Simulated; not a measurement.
# BaMoP2O8, PBE: a self-consistent calculation at fixed positions

Program: an electronic-structure code (development build), plane waves with its own PAW datasets. The cell is strained, with displaced atoms. It was generated, and needn't be a real material.

## Input

Lengths are in Å, energies in eV and positions fractional. Keys for the starting density, mixing and convergence are left out.

```yaml
crystal:
  lattice:
    - [4.280843, 2.612564, -0.009744]
    - [4.253992, -2.570774, -0.086183]
    - [0.767711, -0.109538, -7.827713]
  atoms:
    - { symbol: Ba, position: [0.999034, 0.96661, 0.996729] }
    - { symbol: Mo, position: [0.022637, 0.008201, 0.519784] }
    - { symbol: P, position: [0.664149, 0.629044, 0.700504] }
    - { symbol: P, position: [0.398363, 0.354989, 0.301093] }
    - { symbol: O, position: [0.302297, 0.738723, 0.688539] }
    - { symbol: O, position: [0.196176, 0.703381, 0.316934] }
    - { symbol: O, position: [0.703826, 0.24822, 0.324084] }
    - { symbol: O, position: [0.752835, 0.28187, 0.706293] }
    - { symbol: O, position: [0.725094, 0.758348, 0.538826] }
    - { symbol: O, position: [0.263396, 0.196709, 0.458112] }
    - { symbol: O, position: [0.690081, 0.649675, 0.898776] }
    - { symbol: O, position: [0.334956, 0.30818, 0.116949] }
kpoints:
  mp_grid: { grid: [4, 4, 3], shift: [0.0, 0.5, 0.5] }
magnetization:
  spin_polarized: false
scf:
  occupations: { method: fermi_dirac }
  lower_state_search: "off"
hamiltonian:
  pseudopotentials: { kind: paw }
  xc: pbe
basis:
  ecutwfc: 420
```

## Result

- Free energy: -16961.7197 eV per cell, -1413.4766 eV per atom (its zero depends on the PAW datasets)
- Energy extrapolated to zero smearing: -16961.5856 eV per cell
- Valence electrons: 82
- k-points at the start of the run: 24
- Spin: not polarised

Electrons near each atom are the smooth valence density's integral over a sphere (radii in Å: Ba 1.40, Mo 1.40, P 1.39, O 0.95). The spheres may overlap, only waves up to 11 Å⁻¹ are summed, and the values aren't ionic charges.

| Atom | Electrons |
|---|---|
| Ba 1 | 7.32 |
| Mo 2 | 13.02 |
| P 3 | 9.47 |
| P 4 | 9.79 |
| O 5 | 5.88 |
| O 6 | 5.87 |
| O 7 | 6.08 |
| O 8 | 5.90 |
| O 9 | 5.96 |
| O 10 | 5.86 |
| O 11 | 5.77 |
| O 12 | 5.81 |

Long-wave Fourier components of the smooth valence density, as its integral over the cell times exp(-iG·r), in electrons:

| h k l | d, Å | Re | Im |
|---|---|---|---|
| 0 0 1 | 7.816 | -17.6 | 1.61 |
| 1 0 0 | 4.448 | 4.79 | -0.01 |
| 0 1 0 | 4.397 | 6.06 | -0.01 |
| 1 1 0 | 4.242 | 17.5 | -0.59 |
| 0 1 1 | 3.973 | -19.8 | 0.94 |
| 1 0 1 | 3.920 | -17.0 | 2.72 |
| 1 1 1 | 3.911 | 10.1 | 5.44 |
| 0 0 2 | 3.908 | 6.73 | -0.44 |
| 1 0 -1 | 3.814 | 6.87 | 1.16 |
| 0 1 -1 | 3.705 | 3.15 | 0.54 |
| 1 1 -1 | 3.569 | -21.1 | 0.43 |
| 0 1 2 | 3.047 | 13.8 | -0.51 |
| 1 1 2 | 3.044 | -8.75 | -3.97 |
| 1 0 2 | 2.983 | 7.75 | -1.03 |

This state isn't known to be the ground state.
